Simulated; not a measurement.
# Hg4Tm3Pt7, a composed functional: a self-consistent calculation at fixed positions

Program: an electronic-structure code (development build), plane waves with its own PAW datasets. The cell is a known structure type with other elements put in, then strained and with its atoms displaced. It was generated, and needn't be a real material.

## Input

Lengths are in Å, energies in eV and positions fractional. Keys for the starting density, mixing and convergence are left out.

```yaml
crystal:
  lattice:
    - [0.115042, 4.198721, 0.066672]
    - [8.043953, -1.879085, -0.154762]
    - [-1.590722, 1.926187, -7.84858]
  atoms:
    - { symbol: Hg, position: [0.406563, 0.137942, 0.415721] }
    - { symbol: Hg, position: [0.626456, 0.839926, 0.565001] }
    - { symbol: Tm, position: [0.184021, 0.6745, 0.332273] }
    - { symbol: Tm, position: [0.848217, 0.346837, 0.683093] }
    - { symbol: Tm, position: [0.506604, 0.98666, 0.99035] }
    - { symbol: Pt, position: [0.169132, 0.048701, 0.711077] }
    - { symbol: Pt, position: [0.822555, 0.933349, 0.292031] }
    - { symbol: Pt, position: [0.383345, 0.595741, 0.837137] }
    - { symbol: Pt, position: [0.614546, 0.403997, 0.158163] }
    - { symbol: Pt, position: [0.997687, 0.718179, 0.675832] }
    - { symbol: Pt, position: [0.98045, 0.285745, 0.311396] }
    - { symbol: Pt, position: [0.485696, 0.495831, 0.488027] }
    - { symbol: Hg, position: [0.192029, 0.324684, 0.972336] }
    - { symbol: Hg, position: [0.814368, 0.671396, 0.01413] }
kpoints:
  mp_grid: { grid: [5, 3, 3], shift: [0.0, 0.0, 0.0] }
magnetization:
  spin_polarized: false
scf:
  occupations: { method: fermi_dirac, width: 0.1447 }
  lower_state_search: "off"
hamiltonian:
  pseudopotentials: { kind: paw }
  xc: { exchange: { rpbe: 0.45, slater: 0.55 }, correlation: pbe }
basis:
  ecutwfc: 420
```

## Result

- Free energy: -178960.0666 eV per cell, -12782.8619 eV per atom (its zero depends on the PAW datasets)
- Energy extrapolated to zero smearing: -178958.9764 eV per cell
- Valence electrons: 275
- k-points at the start of the run: 23
- Spin: not polarised

Electrons near each atom are the smooth valence density's integral over a sphere (radii in Å: Hg 1.40, Tm 1.40, Pt 1.40). The spheres may overlap, only waves up to 11 Å⁻¹ are summed, and the values aren't ionic charges.

| Atom | Electrons |
|---|---|
| Hg 1 | 18.90 |
| Hg 2 | 19.08 |
| Tm 3 | 21.00 |
| Tm 4 | 20.89 |
| Tm 5 | 20.72 |
| Pt 6 | 17.02 |
| Pt 7 | 17.12 |
| Pt 8 | 17.20 |
| Pt 9 | 17.19 |
| Pt 10 | 17.23 |
| Pt 11 | 17.09 |
| Pt 12 | 17.06 |
| Hg 13 | 18.91 |
| Hg 14 | 18.92 |

Long-wave Fourier components of the smooth valence density, as its integral over the cell times exp(-iG·r), in electrons:

| h k l | d, Å | Re | Im |
|---|---|---|---|
| 0 1 0 | 7.948 | -16.0 | 5.98 |
| 0 0 1 | 7.902 | -15.2 | 0.33 |
| 0 1 -1 | 6.221 | 2.21 | -2.20 |
| 0 1 1 | 5.140 | -16.2 | -5.64 |
| 1 0 0 | 4.051 | -6.32 | 1.94 |
| 0 2 0 | 3.974 | -6.58 | 7.15 |
| 0 0 2 | 3.951 | 4.05 | 9.60 |
| 1 -1 1 | 3.900 | 7.04 | 2.07 |
| 1 0 1 | 3.894 | 0.77 | 6.38 |
| 1 -1 0 | 3.870 | -0.22 | 2.29 |
| 0 2 -1 | 3.854 | 9.69 | -1.48 |
| 0 1 -2 | 3.838 | 1.65 | 3.42 |
| 1 1 0 | 3.395 | -19.4 | -0.75 |
| 1 0 -1 | 3.371 | -10.7 | -4.85 |

This state isn't known to be the ground state.
